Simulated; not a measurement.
# Cd6P2Li6, a composed functional: a self-consistent calculation at fixed positions

Program: an electronic-structure code (development build), plane waves with its own PAW datasets. The cell is a known structure type with other elements put in, then strained and with its atoms displaced. It was generated, and needn't be a real material.

## Input

Lengths are in Å, energies in eV and positions fractional. Keys for the starting density, mixing and convergence are left out.

```yaml
crystal:
  lattice:
    - [3.431195, 5.935911, -0.02964]
    - [-3.438889, 5.940354, -0.041208]
    - [0.01081, -0.038225, 6.363147]
  atoms:
    - { symbol: Cd, position: [0.012208, 0.002762, 0.497959] }
    - { symbol: Cd, position: [0.509538, 0.494205, 0.992757] }
    - { symbol: Cd, position: [0.988763, 0.49709, 0.990572] }
    - { symbol: Cd, position: [0.495298, 0.013271, 0.986194] }
    - { symbol: Cd, position: [0.326895, 0.344683, 0.490047] }
    - { symbol: Cd, position: [0.669625, 0.664114, 0.503643] }
    - { symbol: P, position: [0.326747, 0.315694, 0.835354] }
    - { symbol: P, position: [0.662913, 0.658376, 0.165922] }
    - { symbol: Li, position: [0.172008, 0.156434, 0.337698] }
    - { symbol: Li, position: [0.64493, 0.168017, 0.32627] }
    - { symbol: Li, position: [0.167743, 0.675435, 0.328492] }
    - { symbol: Li, position: [0.817212, 0.846447, 0.662957] }
    - { symbol: Li, position: [0.340683, 0.821043, 0.675832] }
    - { symbol: Li, position: [0.837493, 0.333592, 0.663031] }
kpoints:
  mp_grid: { grid: [3, 3, 3], shift: [0.0, 0.0, 0.0] }
magnetization:
  spin_polarized: false
scf:
  occupations: { method: gaussian, width: 0.0793 }
  lower_state_search: "off"
hamiltonian:
  pseudopotentials: { kind: paw }
  xc:
    exchange: { pbe: { weight: 1.0, kappa: 0.878, mu: 0.2011 } }
    correlation: pbesol
basis:
  ecutwfc: 420
```

## Result

- Free energy: -52228.8209 eV per cell, -3730.6301 eV per atom (its zero depends on the PAW datasets)
- Energy extrapolated to zero smearing: -52228.8136 eV per cell
- Valence electrons: 148
- k-points at the start of the run: 14
- Spin: not polarised

Electrons near each atom are the smooth valence density's integral over a sphere (radii in Å: Cd 1.40, P 1.39, Li 1.40). The spheres may overlap, only waves up to 11 Å⁻¹ are summed, and the values aren't ionic charges.

| Atom | Electrons |
|---|---|
| Cd 1 | 19.09 |
| Cd 2 | 19.12 |
| Cd 3 | 19.13 |
| Cd 4 | 19.22 |
| Cd 5 | 19.15 |
| Cd 6 | 19.20 |
| P 7 | 5.57 |
| P 8 | 5.38 |
| Li 9 | 3.28 |
| Li 10 | 3.11 |
| Li 11 | 3.17 |
| Li 12 | 3.11 |
| Li 13 | 3.15 |
| Li 14 | 3.22 |

Long-wave Fourier components of the smooth valence density, as its integral over the cell times exp(-iG·r), in electrons:

| h k l | d, Å | Re | Im |
|---|---|---|---|
| 0 0 1 | 6.363 | -3.92 | 2.45 |
| 0 1 0 | 5.950 | -20.1 | -2.41 |
| 1 0 0 | 5.943 | -18.8 | 0.01 |
| 1 1 0 | 5.938 | -19.0 | -2.89 |
| 1 1 -1 | 4.367 | -19.4 | 2.28 |
| 0 1 -1 | 4.365 | -18.2 | -2.66 |
| 1 0 -1 | 4.350 | -19.3 | 3.81 |
| 1 0 1 | 4.337 | -19.8 | 2.03 |
| 0 1 1 | 4.327 | -17.5 | -2.43 |
| 1 1 1 | 4.315 | -18.6 | -1.77 |
| 1 -1 0 | 3.435 | 30.1 | -3.73 |
| 1 2 0 | 3.432 | 30.0 | 2.03 |
| 2 1 0 | 3.428 | 30.2 | -4.38 |
| 0 0 2 | 3.181 | 75.6 | 6.76 |

This state isn't known to be the ground state.
